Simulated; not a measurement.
# Li12Co4, a composed functional: a self-consistent calculation at fixed positions

Program: an electronic-structure code (development build), plane waves with its own PAW datasets. The cell is a known structure type with other elements put in, at an estimated volume. It was generated, and needn't be a real material.

## Input

Lengths are in Å, energies in eV and positions fractional. Keys for the starting density, mixing and convergence are left out.

```yaml
crystal:
  lattice:
    - [5.585278, 0.0, 0.0]
    - [0.0, 5.585278, 0.0]
    - [0.0, 0.0, 5.796044]
  atoms:
    - { symbol: Li, position: [0.0, 0.5, 0.0] }
    - { symbol: Li, position: [0.0, 0.5, 0.5] }
    - { symbol: Li, position: [0.5, 0.0, 0.5] }
    - { symbol: Li, position: [0.5, 0.0, 0.0] }
    - { symbol: Co, position: [0.34999, 0.34999, 0.0] }
    - { symbol: Co, position: [0.15001, 0.84999, 0.5] }
    - { symbol: Co, position: [0.65001, 0.65001, 0.0] }
    - { symbol: Co, position: [0.84999, 0.15001, 0.5] }
    - { symbol: Li, position: [0.15459, 0.15459, 0.25514] }
    - { symbol: Li, position: [0.34541, 0.65459, 0.75514] }
    - { symbol: Li, position: [0.84541, 0.84541, 0.25514] }
    - { symbol: Li, position: [0.65459, 0.34541, 0.75514] }
    - { symbol: Li, position: [0.65459, 0.34541, 0.24486] }
    - { symbol: Li, position: [0.84541, 0.84541, 0.74486] }
    - { symbol: Li, position: [0.34541, 0.65459, 0.24486] }
    - { symbol: Li, position: [0.15459, 0.15459, 0.74486] }
kpoints:
  mp_grid: { grid: [3, 3, 3], shift: [0.5, 0.5, 0.5] }
magnetization:
  spin_polarized: false
scf:
  occupations: { method: fermi_dirac, width: 0.0167 }
  lower_state_search: "off"
hamiltonian:
  pseudopotentials: { kind: paw }
  xc: { exchange: rpbe, correlation: lyp }
basis:
  ecutwfc: 420
```

## Result

- Free energy: -22980.2829 eV per cell, -1436.2677 eV per atom (its zero depends on the PAW datasets)
- Energy extrapolated to zero smearing: -22980.2763 eV per cell
- Valence electrons: 104
- k-points at the start of the run: 6
- Spin: not polarised

Electrons near each atom are the smooth valence density's integral over a sphere (radii in Å: Li 1.40, Co 1.39). The spheres may overlap, only waves up to 11 Å⁻¹ are summed, and the values aren't ionic charges.

| Atom | Electrons |
|---|---|
| Li 1 | 3.42 |
| Li 2 | 3.42 |
| Li 3 | 3.42 |
| Li 4 | 3.42 |
| Co 5 | 16.95 |
| Co 6 | 16.95 |
| Co 7 | 16.95 |
| Co 8 | 16.95 |
| Li 9 | 3.47 |
| Li 10 | 3.47 |
| Li 11 | 3.47 |
| Li 12 | 3.47 |
| Li 13 | 3.47 |
| Li 14 | 3.47 |
| Li 15 | 3.47 |
| Li 16 | 3.47 |

Long-wave Fourier components of the smooth valence density, as its integral over the cell times exp(-iG·r), in electrons:

| h k l | d, Å | Re | Im |
|---|---|---|---|
| 0 1 1 | 4.022 | -34.1 | 0.00 |
| 0 1 -1 | 4.022 | -34.1 | 0.00 |
| 1 0 1 | 4.022 | -34.1 | 0.00 |
| 1 0 -1 | 4.022 | -34.1 | 0.00 |
| 1 1 0 | 3.949 | 16.5 | 0.00 |
| 1 -1 0 | 3.949 | 16.5 | 0.00 |
| 1 1 1 | 3.264 | -34.3 | 0.00 |
| 1 1 -1 | 3.264 | -34.3 | 0.00 |
| 1 -1 1 | 3.264 | 34.3 | 0.00 |
| 1 -1 -1 | 3.264 | 34.3 | 0.00 |
| 0 0 2 | 2.898 | 42.4 | 0.00 |
| 0 2 0 | 2.793 | -13.1 | 0.00 |
| 2 0 0 | 2.793 | -13.1 | 0.00 |
| 1 2 0 | 2.498 | 24.7 | 0.00 |

This state isn't known to be the ground state.
